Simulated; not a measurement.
# Pd6Y2, r2SCAN: a self-consistent calculation at fixed positions

Program: an electronic-structure code (development build), plane waves with its own PAW datasets. The cell is strained, with displaced atoms. It was generated, and needn't be a real material.

## Input

Lengths are in Å, energies in eV and positions fractional. Keys for the starting density, mixing and convergence are left out.

```yaml
crystal:
  lattice:
    - [8.188762, -0.052468, -0.011728]
    - [-0.026234, 4.091807, 0.230216]
    - [-0.005864, 0.230216, 4.116882]
  atoms:
    - { symbol: Pd, position: [0.992414, 0.520704, 0.509078] }
    - { symbol: Pd, position: [0.494743, 0.487376, 0.511334] }
    - { symbol: Pd, position: [0.253882, 0.993168, 0.494403] }
    - { symbol: Pd, position: [0.753066, 0.993687, 0.504195] }
    - { symbol: Pd, position: [0.249684, 0.513657, 0.976398] }
    - { symbol: Pd, position: [0.743656, 0.502271, 0.983568] }
    - { symbol: "Y", position: [0.008961, 0.982957, 0.015985] }
    - { symbol: "Y", position: [0.50512, 0.996461, 0.001553] }
kpoints:
  mp_grid: { grid: [3, 5, 5], shift: [0.0, 0.5, 0.5] }
magnetization:
  spin_polarized: false
scf:
  occupations: { method: fermi_dirac }
  lower_state_search: "off"
hamiltonian:
  pseudopotentials: { kind: paw }
  xc: r2scan
basis:
  ecutwfc: 500
```

## Result

- Free energy: -49640.4174 eV per cell, -6205.0522 eV per atom (its zero depends on the PAW datasets)
- Energy extrapolated to zero smearing: -49640.3670 eV per cell
- Valence electrons: 130
- k-points at the start of the run: 38
- Spin: not polarised

Electrons near each atom are the smooth valence density's integral over a sphere (radii in Å: Pd 1.40, Y 1.40). The spheres may overlap, only waves up to 11 Å⁻¹ are summed, and the values aren't ionic charges.

| Atom | Electrons |
|---|---|
| Pd 1 | 17.41 |
| Pd 2 | 17.42 |
| Pd 3 | 17.42 |
| Pd 4 | 17.41 |
| Pd 5 | 17.42 |
| Pd 6 | 17.41 |
| Y 7 | 9.04 |
| Y 8 | 9.05 |

Long-wave Fourier components of the smooth valence density, as its integral over the cell times exp(-iG·r), in electrons:

| h k l | d, Å | Re | Im |
|---|---|---|---|
| 1 0 0 | 8.188 | -0.75 | 0.00 |
| 0 0 1 | 4.097 | -14.5 | 4.45 |
| 2 0 0 | 4.094 | -14.3 | 1.06 |
| 0 1 0 | 4.072 | -14.1 | 4.22 |
| 1 0 -1 | 3.667 | -0.22 | 0.53 |
| 1 -1 0 | 3.665 | -0.45 | -3.74 |
| 1 0 1 | 3.662 | -0.76 | -1.10 |
| 1 1 0 | 3.628 | 1.39 | 2.96 |
| 0 1 1 | 3.065 | -13.1 | -4.88 |
| 2 -1 0 | 2.906 | -12.6 | 0.09 |
| 2 0 -1 | 2.899 | -12.4 | -2.83 |
| 2 0 1 | 2.894 | -12.5 | -6.48 |
| 1 -1 -1 | 2.881 | 0.60 | 2.20 |
| 2 1 0 | 2.869 | -12.5 | -1.59 |

This state isn't known to be the ground state.
